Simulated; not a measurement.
# Ca4Ga4Pt4, PBEsol: a self-consistent calculation at fixed positions

Program: an electronic-structure code (development build), plane waves with its own PAW datasets. The cell is a slab in vacuum. It was generated, and needn't be a real material.

## Input

Lengths are in Å, energies in eV and positions fractional. Keys for the starting density, mixing and convergence are left out.

```yaml
crystal:
  lattice:
    - [7.60268, 0.0, 0.0]
    - [-0.003907, -4.43546, 0.0]
    - [0.0, 0.0, 17.834995]
  atoms:
    - { symbol: Ca, position: [0.70435, 0.236164, 0.164832] }
    - { symbol: Ca, position: [0.182107, 0.756164, 0.360493] }
    - { symbol: Ca, position: [0.811677, 0.204452, 0.349261] }
    - { symbol: Ca, position: [0.303926, 0.769417, 0.15906] }
    - { symbol: Ga, position: [0.068057, 0.248819, 0.233151] }
    - { symbol: Ga, position: [0.54967, 0.688319, 0.291663] }
    - { symbol: Ga, position: [0.407606, 0.235599, 0.053753] }
    - { symbol: Ga, position: [0.987302, 0.777166, 0.102968] }
    - { symbol: Pt, position: [0.396506, 0.260793, 0.282028] }
    - { symbol: Pt, position: [0.88836, 0.788939, 0.243782] }
    - { symbol: Pt, position: [0.110648, 0.225546, 0.073351] }
    - { symbol: Pt, position: [0.574318, 0.742594, 0.059879] }
kpoints:
  mp_grid: { grid: [3, 4, 1], shift: [0.0, 0.0, 0.0] }
magnetization:
  spin_polarized: false
scf:
  occupations: { method: fermi_dirac }
  lower_state_search: "off"
hamiltonian:
  pseudopotentials: { kind: paw }
  xc: pbesol
basis:
  ecutwfc: 420
```

## Result

- Free energy: -71686.7698 eV per cell, -5973.8975 eV per atom (its zero depends on the PAW datasets)
- Energy extrapolated to zero smearing: -71686.6631 eV per cell
- Valence electrons: 164
- k-points at the start of the run: 7
- Spin: not polarised

Electrons near each atom are the smooth valence density's integral over a sphere (radii in Å: Ca 1.40, Ga 1.40, Pt 1.40). The spheres may overlap, only waves up to 11 Å⁻¹ are summed, and the values aren't ionic charges.

| Atom | Electrons |
|---|---|
| Ca 1 | 8.56 |
| Ca 2 | 8.43 |
| Ca 3 | 8.53 |
| Ca 4 | 8.69 |
| Ga 5 | 12.17 |
| Ga 6 | 12.31 |
| Ga 7 | 12.27 |
| Ga 8 | 12.29 |
| Pt 9 | 17.05 |
| Pt 10 | 17.10 |
| Pt 11 | 17.14 |
| Pt 12 | 16.94 |

Long-wave Fourier components of the smooth valence density, as the integral over the cell of the density times exp(-iG·r), in electrons:

| h k l | d, Å | Re | Im |
|---|---|---|---|
| 0 0 1 | 17.835 | 48.3 | -119 |
| 0 0 2 | 8.918 | -32.6 | -34.5 |
| 1 0 0 | 7.603 | 0.27 | -9.21 |
| 1 0 1 | 6.994 | -5.40 | -11.3 |
| 1 0 -1 | 6.994 | 1.38 | -2.47 |
| 0 0 3 | 5.945 | 22.1 | -10.1 |
| 1 0 2 | 5.785 | -12.5 | -14.8 |
| 1 0 -2 | 5.785 | -3.36 | 0.87 |
| 1 0 3 | 4.683 | -30.3 | -3.97 |
| 1 0 -3 | 4.683 | -10.8 | -4.48 |
| 0 0 4 | 4.459 | 7.94 | -52.6 |
| 0 1 0 | 4.436 | 6.69 | -0.79 |
| 0 1 1 | 4.304 | 4.95 | -5.46 |
| 0 1 -1 | 4.304 | 4.15 | 2.38 |

This state isn't known to be the ground state.
